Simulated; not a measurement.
# Pd2SmAl3, PBE: a self-consistent calculation at fixed positions

Program: an electronic-structure code (development build), plane waves with its own PAW datasets. The cell is strained, with displaced atoms. It was generated, and needn't be a real material.

## Input

Lengths are in Å, energies in eV and positions fractional. Keys for the starting density, mixing and convergence are left out.

```yaml
crystal:
  lattice:
    - [2.604243, 4.537675, -0.034946]
    - [-2.600148, 4.535311, 0.009703]
    - [-0.03464, -0.011307, 4.061696]
  atoms:
    - { symbol: Pd, position: [0.326581, 0.339182, 0.02864] }
    - { symbol: Pd, position: [0.690905, 0.673961, 0.006125] }
    - { symbol: Sm, position: [0.013042, 0.982947, 0.991048] }
    - { symbol: Al, position: [0.498892, 0.520939, 0.513354] }
    - { symbol: Al, position: [0.498776, 0.991535, 0.534557] }
    - { symbol: Al, position: [0.976103, 0.522616, 0.493297] }
kpoints:
  mp_grid: { grid: [4, 4, 5], shift: [0.0, 0.0, 0.0] }
magnetization:
  spin_polarized: false
scf:
  occupations: { method: fermi_dirac }
  lower_state_search: "off"
hamiltonian:
  pseudopotentials: { kind: paw }
  xc: pbe
basis:
  ecutwfc: 420
```

## Result

- Free energy: -23801.9451 eV per cell, -3966.9909 eV per atom (its zero depends on the PAW datasets)
- Energy extrapolated to zero smearing: -23801.5654 eV per cell
- Valence electrons: 61
- k-points at the start of the run: 42
- Spin: not polarised

Electrons near each atom are the smooth valence density's integral over a sphere (radii in Å: Pd 1.40, Sm 1.40, Al 1.40). The spheres may overlap, only waves up to 11 Å⁻¹ are summed, and the values aren't ionic charges.

| Atom | Electrons |
|---|---|
| Pd 1 | 17.62 |
| Pd 2 | 17.78 |
| Sm 3 | 13.80 |
| Al 4 | 2.53 |
| Al 5 | 2.64 |
| Al 6 | 2.73 |

Long-wave Fourier components of the smooth valence density, as its integral over the cell times exp(-iG·r), in electrons:

| h k l | d, Å | Re | Im |
|---|---|---|---|
| 1 1 0 | 4.536 | -6.87 | 1.65 |
| 1 0 0 | 4.516 | -1.89 | -0.10 |
| 0 1 0 | 4.512 | -4.31 | 2.40 |
| 0 0 1 | 4.061 | 35.2 | -2.11 |
| 1 0 -1 | 3.046 | 1.06 | -1.55 |
| 0 1 1 | 3.037 | -3.79 | 3.27 |
| 1 1 -1 | 3.034 | -5.83 | -0.27 |
| 1 1 1 | 3.018 | -2.84 | 3.32 |
| 0 1 -1 | 3.001 | -0.89 | -0.58 |
| 1 0 1 | 2.994 | -1.81 | 1.31 |
| 2 1 0 | 2.616 | 27.1 | -3.48 |
| 1 2 0 | 2.614 | 27.4 | -1.84 |
| 1 -1 0 | 2.602 | 27.4 | -1.70 |
| 2 2 0 | 2.268 | 0.73 | 1.35 |

This state isn't known to be the ground state.
